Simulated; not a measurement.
# F4K2Co2, r2SCAN +U with spin-orbit coupling: a self-consistent calculation at fixed positions

Program: an electronic-structure code (development build), plane waves with its own PAW datasets. The cell is a known structure type with other elements put in, at an estimated volume. It was generated, and needn't be a real material.

## Input

Lengths are in Å, energies in eV and positions fractional. Keys for the starting density, mixing and convergence are left out.

```yaml
crystal:
  lattice:
    - [3.883822, 0.0, 0.0]
    - [0.0, 3.883822, 0.0]
    - [0.0, 0.0, 8.05911]
  atoms:
    - { symbol: F, position: [0.75, 0.25, 0.0] }
    - { symbol: F, position: [0.25, 0.75, 0.0] }
    - { symbol: K, position: [0.25, 0.25, 0.6598] }
    - { symbol: K, position: [0.75, 0.75, 0.3402] }
    - { symbol: Co, position: [0.25, 0.25, 0.0768], spin: 3, spin_axis: [0.0, 0.0, 1.0] }
    - { symbol: Co, position: [0.75, 0.75, 0.9232], spin: 3, spin_axis: [0.0, 0.0, 1.0] }
    - { symbol: F, position: [0.25, 0.25, 0.3188] }
    - { symbol: F, position: [0.75, 0.75, 0.6812] }
kpoints:
  mp_grid: { grid: [5, 5, 3], shift: [0.0, 0.0, 0.5] }
magnetization:
  noncollinear: true
  spin_orbit: true
scf:
  occupations: { method: gaussian, width: 0.1246 }
hamiltonian:
  pseudopotentials: { kind: paw_fr }
  xc: r2scan
  hubbard:
    projectors: all-electron-ortho-atomic
    sites: [{ species: Co, l: d, u_eff: 1.37 }]
basis:
  ecutwfc: 500
```

## Result

- Free energy: -16584.9721 eV per cell, -2073.1215 eV per atom (its zero depends on the PAW datasets)
- Energy extrapolated to zero smearing: -16584.9623 eV per cell
- Valence electrons: 80
- k-points at the start of the run: 12
- Spin: spinor wavefunctions
- Total spin moment of the cell: about (0.0, 0.0, 4.2) μB

Electrons near each atom are the smooth valence density's integral over a sphere (radii in Å: F 0.96, K 1.40, Co 1.39). The spheres may overlap, only waves up to 11 Å⁻¹ are summed, and the values aren't ionic charges. The spin moments are the program's own, under a smooth weight round each atom that overlaps its neighbours', so an atom can show some of a neighbour's spin and they needn't add up to the total.

| Atom | Electrons | Spin moment (x, y, z), μB |
|---|---|---|
| F 1 | 6.81 | 0.00, 0.00, 0.31 |
| F 2 | 6.81 | 0.00, 0.00, 0.31 |
| K 3 | 7.82 | 0.00, 0.00, 0.01 |
| K 4 | 7.82 | 0.00, 0.00, 0.01 |
| Co 5 | 16.80 | 0.00, 0.00, 1.87 |
| Co 6 | 16.80 | 0.00, 0.00, 1.87 |
| F 7 | 6.75 | 0.00, 0.00, 0.09 |
| F 8 | 6.75 | 0.00, 0.00, 0.09 |

Eigenvalues of the Hubbard occupation matrices (spin and orbital together):

- Co 5 3d: 0.04 0.05 0.93 0.96 0.98 0.98 0.99 0.99 0.99 0.99
- Co 6 3d: 0.04 0.05 0.93 0.96 0.98 0.98 0.99 0.99 0.99 0.99

Long-wave Fourier components of the smooth valence density, as its integral over the cell times exp(-iG·r), in electrons:

| h k l | d, Å | Re | Im |
|---|---|---|---|
| 0 0 1 | 8.059 | 27.9 | 0.00 |
| 0 0 2 | 4.030 | 15.0 | 0.00 |
| 0 1 1 | 3.499 | -13.8 | 0.00 |
| 0 1 -1 | 3.499 | 13.8 | 0.00 |
| 1 0 1 | 3.499 | -13.8 | 0.00 |
| 1 0 -1 | 3.499 | 13.8 | 0.00 |
| 0 1 2 | 2.796 | -20.6 | 0.00 |
| 0 1 -2 | 2.796 | 20.6 | 0.00 |
| 1 0 2 | 2.796 | -20.6 | 0.00 |
| 1 0 -2 | 2.796 | 20.6 | 0.00 |
| 1 1 0 | 2.746 | -33.6 | 0.00 |
| 1 -1 0 | 2.746 | 33.6 | 0.00 |
| 0 0 3 | 2.686 | 32.2 | 0.00 |
| 1 1 1 | 2.599 | -1.72 | 0.00 |

This state isn't known to be the ground state.
